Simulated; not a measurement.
# ErAs, PBE: a self-consistent calculation at fixed positions

Program: an electronic-structure code (development build), plane waves with its own PAW datasets. The cell matches entry 9008627 of the Crystallography Open Database, at 0.989 times its volume per atom.

## Input

Lengths are in Å, energies in eV and positions fractional. Keys for the starting density, mixing and convergence are left out.

```yaml
crystal:
  lattice:
    - [0.0, 2.855441, 2.855441]
    - [2.855441, 0.0, 2.855441]
    - [2.855441, 2.855441, 0.0]
  atoms:
    - { symbol: Er, position: [0.0, 0.0, 0.0] }
    - { symbol: As, position: [0.5, 0.5, 0.5] }
kpoints:
  mp_grid: { grid: [6, 6, 6], shift: [0.0, 0.0, 0.0] }
magnetization:
  spin_polarized: false
scf:
  occupations: { method: fermi_dirac }
  lower_state_search: "off"
hamiltonian:
  pseudopotentials: { kind: paw }
  xc: pbe
basis:
  ecutwfc: 420
```

## Result

- Free energy: -16944.7222 eV per cell, -8472.3611 eV per atom (its zero depends on the PAW datasets)
- Energy extrapolated to zero smearing: -16944.4560 eV per cell
- Valence electrons: 37
- k-points at the start of the run: 16
- Spin: not polarised

Electrons near each atom are the smooth valence density's integral over a sphere (radii in Å: Er 1.40, As 1.40). The spheres may overlap, only waves up to 11 Å⁻¹ are summed, and the values aren't ionic charges.

| Atom | Electrons |
|---|---|
| Er 1 | 19.99 |
| As 2 | 14.21 |

Long-wave Fourier components of the smooth valence density, as its integral over the cell times exp(-iG·r), in electrons:

| h k l | d, Å | Re | Im |
|---|---|---|---|
| 0 0 1 | 3.297 | 4.63 | 0.00 |
| 0 1 0 | 3.297 | 4.63 | 0.00 |
| 1 0 0 | 3.297 | 4.63 | 0.00 |
| 1 1 1 | 3.297 | 4.63 | 0.00 |
| 0 1 1 | 2.855 | 23.8 | 0.00 |
| 1 0 1 | 2.855 | 23.8 | 0.00 |
| 1 1 0 | 2.855 | 23.8 | 0.00 |
| 0 1 -1 | 2.019 | 17.5 | 0.00 |
| 1 0 -1 | 2.019 | 17.5 | 0.00 |
| 1 1 2 | 2.019 | 17.5 | 0.00 |
| 1 2 1 | 2.019 | 17.5 | 0.00 |
| 1 -1 0 | 2.019 | 17.5 | 0.00 |
| 2 1 1 | 2.019 | 17.5 | 0.00 |
| 0 1 2 | 1.722 | 2.42 | 0.00 |

This state isn't known to be the ground state.
